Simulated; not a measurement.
# Ba2Pr2Zn2Te6, a composed functional: a self-consistent calculation at fixed positions

Program: an electronic-structure code (development build), plane waves with its own PAW datasets. The cell is a known structure type with other elements put in, then strained and with its atoms displaced. It was generated, and needn't be a real material.

## Input

Lengths are in Å, energies in eV and positions fractional. Keys for the starting density, mixing and convergence are left out.

```yaml
crystal:
  lattice:
    - [4.192874, -0.078186, -0.017122]
    - [2.24139, -8.396297, 0.103907]
    - [0.045496, 0.161192, -11.982576]
  atoms:
    - { symbol: Ba, position: [0.809074, 0.509582, 0.739863] }
    - { symbol: Ba, position: [0.235674, 0.529655, 0.246492] }
    - { symbol: Pr, position: [0.043261, 0.017227, 0.992932] }
    - { symbol: Pr, position: [0.01145, 0.9891, 0.505114] }
    - { symbol: Zn, position: [0.422996, 0.049671, 0.756556] }
    - { symbol: Zn, position: [0.500261, 0.915993, 0.251795] }
    - { symbol: Te, position: [0.367859, 0.237933, 0.943546] }
    - { symbol: Te, position: [0.597856, 0.758771, 0.438899] }
    - { symbol: Te, position: [0.623566, 0.757398, 0.058263] }
    - { symbol: Te, position: [0.383914, 0.251983, 0.56061] }
    - { symbol: Te, position: [0.027881, 0.88772, 0.772278] }
    - { symbol: Te, position: [0.932085, 0.104559, 0.241121] }
kpoints:
  mp_grid: { grid: [5, 2, 2], shift: [0.0, 0.0, 0.5] }
magnetization:
  spin_polarized: false
scf:
  occupations: { method: fermi_dirac }
  lower_state_search: "off"
hamiltonian:
  pseudopotentials: { kind: paw }
  xc:
    exchange: { pbe: { weight: 1.0, kappa: 1.116, mu: 0.1101 } }
    correlation: pbesol
basis:
  ecutwfc: 420
```

## Result

- Free energy: -73256.7609 eV per cell, -6104.7301 eV per atom (its zero depends on the PAW datasets)
- Energy extrapolated to zero smearing: -73256.2049 eV per cell
- Valence electrons: 166
- k-points at the start of the run: 10
- Spin: not polarised

Electrons near each atom are the smooth valence density's integral over a sphere (radii in Å: Ba 1.40, Pr 1.40, Zn 1.40, Te 1.40). The spheres may overlap, only waves up to 11 Å⁻¹ are summed, and the values aren't ionic charges.

| Atom | Electrons |
|---|---|
| Ba 1 | 7.31 |
| Ba 2 | 7.32 |
| Pr 3 | 10.64 |
| Pr 4 | 10.51 |
| Zn 5 | 11.36 |
| Zn 6 | 11.35 |
| Te 7 | 14.28 |
| Te 8 | 14.28 |
| Te 9 | 14.21 |
| Te 10 | 14.16 |
| Te 11 | 14.33 |
| Te 12 | 14.23 |

Long-wave Fourier components of the smooth valence density, as its integral over the cell times exp(-iG·r), in electrons:

| h k l | d, Å | Re | Im |
|---|---|---|---|
| 0 0 1 | 11.979 | 3.22 | 0.56 |
| 0 1 0 | 8.351 | 52.2 | 4.37 |
| 0 1 -1 | 6.939 | -9.05 | -2.17 |
| 0 1 1 | 6.765 | 16.7 | -0.33 |
| 0 0 2 | 5.989 | -1.65 | 2.21 |
| 0 1 -2 | 4.931 | -2.36 | -9.13 |
| 0 1 2 | 4.806 | -9.89 | 0.33 |
| 0 2 0 | 4.175 | -3.59 | 0.66 |
| 1 1 0 | 4.100 | -15.6 | -6.93 |
| 1 0 0 | 4.030 | -12.7 | -6.22 |
| 0 0 3 | 3.993 | -5.47 | 2.58 |
| 0 2 -1 | 3.976 | 8.91 | -7.24 |
| 0 2 1 | 3.910 | -8.13 | -1.19 |
| 1 1 1 | 3.881 | -15.2 | -6.84 |

This state isn't known to be the ground state.
